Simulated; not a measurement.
# PbVO3, RPBE with spin-orbit coupling: a self-consistent calculation at fixed positions

Program: an electronic-structure code (development build), plane waves with its own PAW datasets. The cell matches entry 4004041 of the Crystallography Open Database, at 0.979 times its volume per atom.

## Input

Lengths are in Å, energies in eV and positions fractional. Keys for the starting density, mixing and convergence are left out.

```yaml
crystal:
  lattice:
    - [3.776997, 0.0, 0.0]
    - [0.0, 3.776997, 0.0]
    - [0.0, 0.0, 4.617744]
  atoms:
    - { symbol: Pb, position: [0.0, 0.0, 0.0] }
    - { symbol: V, position: [0.5, 0.5, 0.5677] }
    - { symbol: O, position: [0.5, 0.5, 0.2087] }
    - { symbol: O, position: [0.5, 0.0, 0.6919] }
    - { symbol: O, position: [0.0, 0.5, 0.6919] }
kpoints:
  mp_grid: { grid: [5, 5, 4], shift: [0.5, 0.5, 0.5] }
magnetization:
  noncollinear: true
  spin_orbit: true
scf:
  occupations: { method: fermi_dirac }
hamiltonian:
  pseudopotentials: { kind: paw_fr }
  xc: rpbe
basis:
  ecutwfc: 420
```

## Result

- Free energy: -16586.1189 eV per cell, -3317.2238 eV per atom (its zero depends on the PAW datasets)
- Energy extrapolated to zero smearing: -16586.0565 eV per cell
- Valence electrons: 45
- k-points at the start of the run: 12
- Spin: spinor wavefunctions, with every site's spin moment under 0.01 μB

Electrons near each atom are the smooth valence density's integral over a sphere (radii in Å: Pb 1.40, V 1.40, O 0.95). The spheres may overlap, only waves up to 11 Å⁻¹ are summed, and the values aren't ionic charges.

| Atom | Electrons |
|---|---|
| Pb 1 | 11.98 |
| V 2 | 13.54 |
| O 3 | 5.71 |
| O 4 | 5.72 |
| O 5 | 5.72 |

Long-wave Fourier components of the smooth valence density, as its integral over the cell times exp(-iG·r), in electrons:

| h k l | d, Å | Re | Im |
|---|---|---|---|
| 0 0 1 | 4.618 | -1.61 | 9.05 |
| 0 1 0 | 3.777 | -5.30 | 0.00 |
| 1 0 0 | 3.777 | -5.30 | 0.00 |
| 0 1 1 | 2.924 | 13.6 | 0.90 |
| 0 1 -1 | 2.924 | 13.6 | -0.90 |
| 1 0 1 | 2.924 | 13.6 | 0.90 |
| 1 0 -1 | 2.924 | 13.6 | -0.90 |
| 1 1 0 | 2.671 | 9.93 | 0.00 |
| 1 -1 0 | 2.671 | 9.93 | 0.00 |
| 1 1 1 | 2.312 | 2.86 | -7.61 |
| 1 1 -1 | 2.312 | 2.86 | 7.61 |
| 1 -1 1 | 2.312 | 2.86 | -7.61 |
| 1 -1 -1 | 2.312 | 2.86 | 7.61 |
| 0 0 2 | 2.309 | 1.29 | -11.7 |

A later search on this cell and these settings reached a state 37 meV per atom lower, so the state above isn't the ground state.
